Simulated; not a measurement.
# Hf2Si2Se2, r2SCAN: a self-consistent calculation at fixed positions

Program: an electronic-structure code (development build), plane waves with its own PAW datasets. The cell is strained, with displaced atoms. It was generated, and needn't be a real material.

## Input

Lengths are in Å, energies in eV and positions fractional. Keys for the starting density, mixing and convergence are left out.

```yaml
crystal:
  lattice:
    - [3.651088, -0.061657, 0.010839]
    - [-0.061657, 3.632493, 0.002706]
    - [0.024844, 0.006201, 8.42763]
  atoms:
    - { symbol: Hf, position: [0.992275, 0.506431, 0.255588] }
    - { symbol: Hf, position: [0.496229, 0.004686, 0.744844] }
    - { symbol: Si, position: [0.005307, 0.997368, 5.0e-06] }
    - { symbol: Si, position: [0.499028, 0.498154, 0.004661] }
    - { symbol: Se, position: [0.006438, 0.497385, 0.616638] }
    - { symbol: Se, position: [0.501336, 0.007239, 0.385983] }
kpoints:
  mp_grid: { grid: [5, 5, 2], shift: [0.5, 0.0, 0.5] }
magnetization:
  spin_polarized: false
scf:
  occupations: { method: fermi_dirac }
  lower_state_search: "off"
hamiltonian:
  pseudopotentials: { kind: paw }
  xc: r2scan
basis:
  ecutwfc: 500
```

## Result

- Free energy: -43706.9759 eV per cell, -7284.4960 eV per atom (its zero depends on the PAW datasets)
- Energy extrapolated to zero smearing: -43706.9707 eV per cell
- Valence electrons: 92
- k-points at the start of the run: 25
- Spin: not polarised

Electrons near each atom are the smooth valence density's integral over a sphere (radii in Å: Hf 1.40, Si 1.40, Se 1.40). The spheres may overlap, only waves up to 11 Å⁻¹ are summed, and the values aren't ionic charges.

| Atom | Electrons |
|---|---|
| Hf 1 | 23.91 |
| Hf 2 | 23.90 |
| Si 3 | 3.54 |
| Si 4 | 3.54 |
| Se 5 | 15.24 |
| Se 6 | 15.23 |

Long-wave Fourier components of the smooth valence density, as its integral over the cell times exp(-iG·r), in electrons:

| h k l | d, Å | Re | Im |
|---|---|---|---|
| 0 0 1 | 8.428 | -17.4 | 0.09 |
| 0 0 2 | 4.214 | -33.9 | -0.06 |
| 1 0 0 | 3.650 | -0.02 | 0.02 |
| 0 1 0 | 3.631 | -0.01 | -0.53 |
| 1 0 1 | 3.356 | 1.82 | -21.4 |
| 1 0 -1 | 3.342 | -1.64 | 21.7 |
| 0 1 1 | 3.337 | 1.01 | 22.1 |
| 0 1 -1 | 3.333 | -1.15 | -21.0 |
| 0 0 3 | 2.809 | 16.7 | -0.38 |
| 1 0 2 | 2.767 | -0.91 | -18.8 |
| 0 1 2 | 2.753 | 0.55 | 18.1 |
| 1 0 -2 | 2.751 | 0.27 | 17.8 |
| 0 1 -2 | 2.748 | 0.10 | -18.6 |
| 1 -1 0 | 2.619 | -49.8 | -2.09 |

This state isn't known to be the ground state.
